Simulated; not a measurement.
# SnLiMgPd, PBE: a self-consistent calculation at fixed positions

Program: an electronic-structure code (development build), plane waves with its own PAW datasets. The cell is strained, with displaced atoms. It was generated, and needn't be a real material.

## Input

Lengths are in Å, energies in eV and positions fractional. Keys for the starting density, mixing and convergence are left out.

```yaml
crystal:
  lattice:
    - [0.031934, 3.190756, 3.274166]
    - [3.290719, -0.06299, 3.36909]
    - [3.271414, 3.266375, -0.043685]
  atoms:
    - { symbol: Sn, position: [0.009135, 0.997007, 0.993357] }
    - { symbol: Li, position: [0.758107, 0.794039, 0.735139] }
    - { symbol: Mg, position: [0.492179, 0.483258, 0.518533] }
    - { symbol: Pd, position: [0.239723, 0.285863, 0.251042] }
kpoints:
  mp_grid: { grid: [5, 5, 5], shift: [0.0, 0.0, 0.5] }
magnetization:
  spin_polarized: false
scf:
  occupations: { method: fermi_dirac }
  lower_state_search: "off"
hamiltonian:
  pseudopotentials: { kind: paw }
  xc: pbe
basis:
  ecutwfc: 420
```

## Result

- Free energy: -15127.7386 eV per cell, -3781.9347 eV per atom (its zero depends on the PAW datasets)
- Energy extrapolated to zero smearing: -15127.7227 eV per cell
- Valence electrons: 45
- k-points at the start of the run: 63
- Spin: not polarised

Electrons near each atom are the smooth valence density's integral over a sphere (radii in Å: Sn 1.40, Li 1.40, Mg 1.40, Pd 1.40). The spheres may overlap, only waves up to 11 Å⁻¹ are summed, and the values aren't ionic charges.

| Atom | Electrons |
|---|---|
| Sn 1 | 12.30 |
| Li 2 | 2.81 |
| Mg 3 | 8.96 |
| Pd 4 | 17.31 |

Long-wave Fourier components of the smooth valence density, as the integral over the cell of the density times exp(-iG·r), in electrons:

| h k l | d, Å | Re | Im |
|---|---|---|---|
| 0 1 0 | 3.864 | -0.47 | -12.0 |
| 0 0 1 | 3.835 | 1.72 | -10.3 |
| 1 1 1 | 3.768 | 3.69 | 11.1 |
| 1 0 0 | 3.720 | 2.84 | -12.3 |
| 1 1 0 | 3.341 | 1.89 | 3.48 |
| 0 1 1 | 3.265 | 2.06 | 3.68 |
| 1 0 1 | 3.258 | 1.71 | -1.45 |
| 0 1 -1 | 2.383 | 23.2 | -1.35 |
| 1 2 1 | 2.353 | 22.4 | -3.25 |
| 1 0 -1 | 2.317 | 22.9 | 0.82 |
| 1 1 2 | 2.311 | 22.8 | -1.98 |
| 1 -1 0 | 2.301 | 22.5 | 2.08 |
| 2 1 1 | 2.285 | 22.6 | -1.14 |
| 1 2 0 | 2.038 | 1.71 | 4.16 |

This state isn't known to be the ground state.
